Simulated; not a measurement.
# F6Mo2, a composed functional: a self-consistent calculation at fixed positions

Program: an electronic-structure code (development build), plane waves with its own PAW datasets. The cell is disordered. It was generated, and needn't be a real material.

## Input

Lengths are in Å, energies in eV and positions fractional. Keys for the starting density, mixing and convergence are left out.

```yaml
crystal:
  lattice:
    - [4.825293, 0.496531, -1.127461]
    - [-0.156683, 5.016144, 0.790167]
    - [0.1377, 0.683086, 5.071903]
  atoms:
    - { symbol: F, position: [0.041201, 0.769954, 0.84337] }
    - { symbol: F, position: [0.589223, 0.511765, 0.315585] }
    - { symbol: F, position: [0.929469, 0.473635, 0.182699] }
    - { symbol: F, position: [0.610793, 0.808279, 0.978057] }
    - { symbol: F, position: [0.544294, 0.137919, 0.288318] }
    - { symbol: F, position: [0.815628, 0.471854, 0.797587] }
    - { symbol: Mo, position: [0.312212, 0.299734, 0.74076] }
    - { symbol: Mo, position: [0.053253, 0.935547, 0.298623] }
kpoints:
  mp_grid: { grid: [4, 4, 4], shift: [0.5, 0.0, 0.0] }
magnetization:
  spin_polarized: false
scf:
  occupations: { method: fermi_dirac, width: 0.0338 }
  lower_state_search: "off"
hamiltonian:
  pseudopotentials: { kind: paw }
  xc:
    exchange: { pbe: { weight: 1.0, kappa: 1.244, mu: 0.2513 } }
    correlation: { pbe: { weight: 1.0, beta: 0.0617 } }
basis:
  ecutwfc: 420
```

## Result

- Free energy: -14831.4909 eV per cell, -1853.9364 eV per atom (its zero depends on the PAW datasets)
- Energy extrapolated to zero smearing: -14831.4722 eV per cell
- Valence electrons: 70
- k-points at the start of the run: 32
- Spin: not polarised

Electrons near each atom are the smooth valence density's integral over a sphere (radii in Å: F 0.96, Mo 1.40). The spheres may overlap, only waves up to 11 Å⁻¹ are summed, and the values aren't ionic charges.

| Atom | Electrons |
|---|---|
| F 1 | 6.55 |
| F 2 | 6.52 |
| F 3 | 6.54 |
| F 4 | 6.54 |
| F 5 | 6.55 |
| F 6 | 6.54 |
| Mo 7 | 11.70 |
| Mo 8 | 11.70 |

Long-wave Fourier components of the smooth valence density, as the integral over the cell of the density times exp(-iG·r), in electrons:

| h k l | d, Å | Re | Im |
|---|---|---|---|
| 1 0 0 | 4.874 | 3.90 | 2.94 |
| 0 1 0 | 4.849 | -5.25 | -0.08 |
| 0 0 1 | 4.805 | 6.45 | -5.04 |
| 0 1 1 | 4.069 | 0.20 | -0.21 |
| 1 0 -1 | 3.833 | -5.32 | 5.24 |
| 1 1 0 | 3.606 | -4.75 | 1.58 |
| 1 -1 0 | 3.291 | 6.96 | -18.4 |
| 1 -1 -1 | 3.281 | -1.94 | -0.19 |
| 1 0 1 | 3.120 | 9.39 | 5.75 |
| 0 1 -1 | 2.998 | -3.09 | 14.3 |
| 1 1 1 | 2.987 | -12.9 | -13.8 |
| 1 1 -1 | 2.792 | -4.71 | 7.16 |
| 0 2 1 | 2.481 | -11.9 | -11.9 |
| 0 1 2 | 2.463 | -0.16 | 13.7 |

This state isn't known to be the ground state.
